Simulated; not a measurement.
# Sn3Lu3Pd6, PBEsol: a self-consistent calculation at fixed positions

Program: an electronic-structure code (development build), plane waves with its own PAW datasets. The cell is a slab in vacuum. It was generated, and needn't be a real material.

## Input

Lengths are in Å, energies in eV and positions fractional. Keys for the starting density, mixing and convergence are left out.

```yaml
crystal:
  lattice:
    - [4.702653, 0.0, 0.0]
    - [2.272179, 4.042424, 0.0]
    - [0.0, 0.0, 27.62086837]
  atoms:
    - { symbol: Sn, position: [0.532513, 0.525942, 0.30773833] }
    - { symbol: Sn, position: [0.880767, 0.872547, 0.44939774] }
    - { symbol: Sn, position: [0.207318, 0.198285, 0.58546725] }
    - { symbol: Lu, position: [0.190807, 0.22815, 0.38365204] }
    - { symbol: Lu, position: [0.538491, 0.544262, 0.51528142] }
    - { symbol: Lu, position: [0.882815, 0.851352, 0.65517492] }
    - { symbol: Pd, position: [0.551778, 0.52602, 0.41692697] }
    - { symbol: Pd, position: [0.891625, 0.865744, 0.55151125] }
    - { symbol: Pd, position: [0.248597, 0.21328, 0.69226167] }
    - { symbol: Pd, position: [0.891709, 0.874191, 0.34375986] }
    - { symbol: Pd, position: [0.216121, 0.194357, 0.48406998] }
    - { symbol: Pd, position: [0.571921, 0.537283, 0.61976683] }
kpoints:
  mp_grid: { grid: [5, 5, 1], shift: [0.0, 0.5, 0.0] }
magnetization:
  spin_polarized: false
scf:
  occupations: { method: fermi_dirac, width: 0.0682 }
  lower_state_search: "off"
hamiltonian:
  pseudopotentials: { kind: paw }
  xc: pbesol
efield:
  axis: 3
  dipole_correction: true
  amplitude: 0.215
basis:
  ecutwfc: 420
```

## Result

- Free energy: -103129.9856 eV per cell, -8594.1655 eV per atom (its zero depends on the PAW datasets)
- Energy extrapolated to zero smearing: -103129.9314 eV per cell
- Valence electrons: 225
- k-points at the start of the run: 13
- Spin: not polarised

Electrons near each atom are the smooth valence density's integral over a sphere (radii in Å: Sn 1.40, Lu 1.40, Pd 1.40). The spheres may overlap, only waves up to 11 Å⁻¹ are summed, and the values aren't ionic charges.

| Atom | Electrons |
|---|---|
| Sn 1 | 12.13 |
| Sn 2 | 12.40 |
| Sn 3 | 12.35 |
| Lu 4 | 22.97 |
| Lu 5 | 23.07 |
| Lu 6 | 22.90 |
| Pd 7 | 17.43 |
| Pd 8 | 17.40 |
| Pd 9 | 17.14 |
| Pd 10 | 17.27 |
| Pd 11 | 17.45 |
| Pd 12 | 17.34 |

Long-wave Fourier components of the smooth valence density, as its integral over the cell times exp(-iG·r), in electrons:

| h k l | d, Å | Re | Im |
|---|---|---|---|
| 0 0 1 | 27.621 | -167 | 5.15 |
| 0 0 2 | 13.810 | 46.2 | -2.82 |
| 0 0 3 | 9.207 | 35.5 | -5.02 |
| 0 0 4 | 6.905 | -33.9 | 8.68 |
| 0 0 5 | 5.524 | -9.48 | -1.87 |
| 0 0 6 | 4.604 | 32.7 | -10.9 |
| 1 0 0 | 4.099 | 1.76 | -0.69 |
| 1 0 1 | 4.055 | 0.73 | 5.46 |
| 1 0 -1 | 4.055 | 1.55 | -6.16 |
| 0 1 0 | 4.042 | -4.66 | 0.20 |
| 1 1 0 | 4.030 | -0.97 | 2.66 |
| 0 1 1 | 4.000 | 3.42 | 8.65 |
| 0 1 -1 | 4.000 | 8.98 | -10.3 |
| 1 1 1 | 3.988 | -9.65 | -10.3 |

This state isn't known to be the ground state.
